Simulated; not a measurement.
# Au2S2, a composed functional: a self-consistent calculation at fixed positions

Program: an electronic-structure code (development build), plane waves with its own PAW datasets. The cell is a known structure type with other elements put in, then strained and with its atoms displaced. It was generated, and needn't be a real material.

## Input

Lengths are in Å, energies in eV and positions fractional. Keys for the starting density, mixing and convergence are left out.

```yaml
crystal:
  lattice:
    - [2.070275, 3.463571, -0.062266]
    - [-2.087378, 3.473446, -0.116749]
    - [0.069614, -0.132056, 5.262932]
  atoms:
    - { symbol: Au, position: [0.003721, 0.997443, 0.003803] }
    - { symbol: Au, position: [0.980212, 0.023245, 0.501885] }
    - { symbol: S, position: [0.34302, 0.306529, 0.248445] }
    - { symbol: S, position: [0.666212, 0.662033, 0.750276] }
kpoints:
  mp_grid: { grid: [3, 3, 2], shift: [0, 0, 0] }
magnetization:
  spin_polarized: false
scf:
  occupations: { method: fermi_dirac }
hamiltonian:
  pseudopotentials: { kind: paw }
  xc: { exchange: pbe, correlation: pbe, exx: { coeff: 0.441 } }
basis:
  ecutwfc: 420
```

## Result

The hybrid ran on the mesh above. Its free energy and density were then corrected to a 5×5×4 mesh, by adding the change that a PBE run showed between the two meshes.

- Free energy: -28103.0133 eV per cell, -7025.7533 eV per atom (its zero depends on the PAW datasets)
- Valence electrons: 50
- k-points at the start of the run: 10
- Spin: not polarised

Electrons near each atom are the smooth valence density's integral over a sphere (radii in Å: Au 1.40, S 1.32). The spheres may overlap, only waves up to 11 Å⁻¹ are summed, and the values aren't ionic charges.

| Atom | Electrons |
|---|---|
| Au 1 | 17.89 |
| Au 2 | 17.88 |
| S 3 | 5.18 |
| S 4 | 5.17 |

Long-wave Fourier components of the smooth valence density, as its integral over the cell times exp(-iG·r), in electrons:

| h k l | d, Å | Re | Im |
|---|---|---|---|
| 0 0 1 | 5.256 | 0.04 | -0.19 |
| 0 1 0 | 3.571 | 23.7 | -2.00 |
| 1 0 0 | 3.559 | 23.1 | 1.44 |
| 1 1 0 | 3.465 | 22.8 | -0.62 |
| 0 1 -1 | 3.023 | 4.63 | 2.49 |
| 1 1 -1 | 2.963 | -4.22 | 0.03 |
| 1 0 -1 | 2.952 | 4.27 | -1.70 |
| 1 0 1 | 2.942 | -4.13 | -1.73 |
| 0 1 1 | 2.889 | -4.11 | 1.26 |
| 1 1 1 | 2.828 | 3.87 | 0.30 |
| 0 0 2 | 2.628 | 16.8 | -0.77 |
| 0 1 -2 | 2.168 | 17.0 | -0.40 |
| 1 1 -2 | 2.147 | 16.9 | 0.39 |
| 1 0 -2 | 2.118 | 16.5 | 1.31 |

This state isn't known to be the ground state.
